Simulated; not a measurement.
# CoFe, LDA with spin-orbit coupling: a self-consistent calculation at fixed positions

Program: an electronic-structure code (development build), plane waves with its own PAW datasets. The cell is a known structure type with other elements put in, at an estimated volume. It was generated, and needn't be a real material.

## Input

Lengths are in Å, energies in eV and positions fractional. Keys for the starting density, mixing and convergence are left out.

```yaml
crystal:
  lattice:
    - [3.48306658, 1.74153329, 1.74153329]
    - [1.74153329, 3.48306658, 1.74153329]
    - [1.74153329, 1.74153329, 3.48306658]
  atoms:
    - { symbol: Co, position: [0.0, 0.0, 0.0], spin: 2.05, spin_axis: [0.82454, -0.13792, 0.54873] }
    - { symbol: Fe, position: [0.5, 0.5, 0.5], spin: 2.73, spin_axis: [-0.89355, 0.05574, 0.44549] }
kpoints:
  mp_grid: { grid: [8, 8, 8], shift: [0.0, 0.0, 0.0] }
magnetization:
  noncollinear: true
  spin_orbit: true
scf:
  occupations: { method: cold, width: 0.2976 }
hamiltonian:
  pseudopotentials: { kind: paw_fr }
  xc: lda
basis:
  ecutwfc: 420
```

## Result

The moments were held by a constraint that the input above leaves out: spin_locking {"lock_directions": true}.

- Free energy: -9482.9595 eV per cell, -4741.4797 eV per atom (its zero depends on the PAW datasets)
- Energy extrapolated to zero smearing: -9482.9629 eV per cell
- Valence electrons: 33
- k-points at the start of the run: 260
- Spin: spinor wavefunctions
- Total spin moment of the cell: about (0.1, 0.0, 0.2) μB

Electrons near each atom are the smooth valence density's integral over a sphere (radii in Å: Co 1.39, Fe 1.40). The spheres may overlap, only waves up to 11 Å⁻¹ are summed, and the values aren't ionic charges. The spin moments are the program's own, under a smooth weight round each atom that overlaps its neighbours', so an atom can show some of a neighbour's spin and they needn't add up to the total.

| Atom | Electrons | Spin moment (x, y, z), μB |
|---|---|---|
| Co 1 | 17.26 | 0.24, -0.04, 0.16 |
| Fe 2 | 16.31 | -0.18, 0.01, 0.09 |

Long-wave Fourier components of the smooth valence density, as its integral over the cell times exp(-iG·r), in electrons:

| h k l | d, Å | Re | Im |
|---|---|---|---|
| 1 1 1 | 4.022 | 1.10 | 0.00 |
| 0 0 1 | 2.100 | 1.19 | 0.00 |
| 0 1 0 | 2.100 | 1.19 | 0.00 |
| 1 0 0 | 2.100 | 1.19 | 0.00 |
| 1 0 1 | 2.011 | 17.9 | 0.00 |
| 0 1 1 | 2.011 | 17.9 | 0.00 |
| 1 1 0 | 2.011 | 17.9 | 0.00 |
| 2 2 2 | 2.011 | 17.9 | 0.00 |
| 1 1 2 | 1.742 | 15.5 | 0.00 |
| 2 1 1 | 1.742 | 15.5 | 0.00 |
| 1 2 1 | 1.742 | 15.5 | 0.00 |
| 2 1 2 | 1.598 | 1.16 | 0.00 |
| 1 2 2 | 1.598 | 1.16 | 0.00 |
| 2 2 1 | 1.598 | 1.16 | 0.00 |
